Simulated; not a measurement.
# Ir4P2, r2SCAN: a self-consistent calculation at fixed positions

Program: an electronic-structure code (development build), plane waves with its own PAW datasets. The cell is a slab in vacuum. It was generated, and needn't be a real material.

## Input

Lengths are in Å, energies in eV and positions fractional. Keys for the starting density, mixing and convergence are left out.

```yaml
crystal:
  lattice:
    - [5.610278, 0.0, 0.0]
    - [-0.067429, 3.894192, 0.0]
    - [0.0, 0.0, 11.27359]
  atoms:
    - { symbol: Ir, position: [0.469046, 0.774132, 0.088307] }
    - { symbol: Ir, position: [0.040982, 0.233088, 0.249394] }
    - { symbol: Ir, position: [0.010532, 0.692029, 0.078882] }
    - { symbol: Ir, position: [0.498582, 0.224032, 0.240885] }
    - { symbol: P, position: [0.237026, 0.200959, 0.111935] }
    - { symbol: P, position: [0.781953, 0.768546, 0.283622] }
kpoints:
  mp_grid: { grid: [3, 5, 1], shift: [0.5, 0.5, 0.0] }
magnetization:
  spin_polarized: false
scf:
  occupations: { method: fermi_dirac, width: 0.0784 }
  lower_state_search: "off"
hamiltonian:
  pseudopotentials: { kind: paw }
  xc: r2scan
basis:
  ecutwfc: 500
```

## Result

- Free energy: -49306.2392 eV per cell, -8217.7065 eV per atom (its zero depends on the PAW datasets)
- Energy extrapolated to zero smearing: -49306.1714 eV per cell
- Valence electrons: 78
- k-points at the start of the run: 8
- Spin: not polarised

Electrons near each atom are the smooth valence density's integral over a sphere (radii in Å: Ir 1.40, P 1.39). The spheres may overlap, only waves up to 11 Å⁻¹ are summed, and the values aren't ionic charges.

| Atom | Electrons |
|---|---|
| Ir 1 | 16.19 |
| Ir 2 | 16.58 |
| Ir 3 | 16.03 |
| Ir 4 | 16.36 |
| P 5 | 7.31 |
| P 6 | 4.68 |

Long-wave Fourier components of the smooth valence density, as its integral over the cell times exp(-iG·r), in electrons:

| h k l | d, Å | Re | Im |
|---|---|---|---|
| 0 0 1 | 11.274 | 31.7 | -56.4 |
| 0 0 2 | 5.637 | -17.2 | -29.0 |
| 1 0 0 | 5.609 | 0.78 | -7.70 |
| 1 0 1 | 5.022 | -4.61 | -6.22 |
| 1 0 -1 | 5.022 | 4.48 | -6.55 |
| 1 0 2 | 3.976 | -5.48 | 0.76 |
| 1 0 -2 | 3.976 | 7.88 | -2.89 |
| 0 1 0 | 3.894 | 2.02 | -0.64 |
| 0 0 3 | 3.758 | -2.47 | -0.23 |
| 0 1 1 | 3.681 | -12.5 | 13.4 |
| 0 1 -1 | 3.681 | 9.52 | 19.3 |
| 1 -1 0 | 3.225 | -2.12 | -0.87 |
| 0 1 2 | 3.204 | 9.29 | 29.8 |
| 0 1 -2 | 3.204 | -17.9 | 27.8 |

This state isn't known to be the ground state.
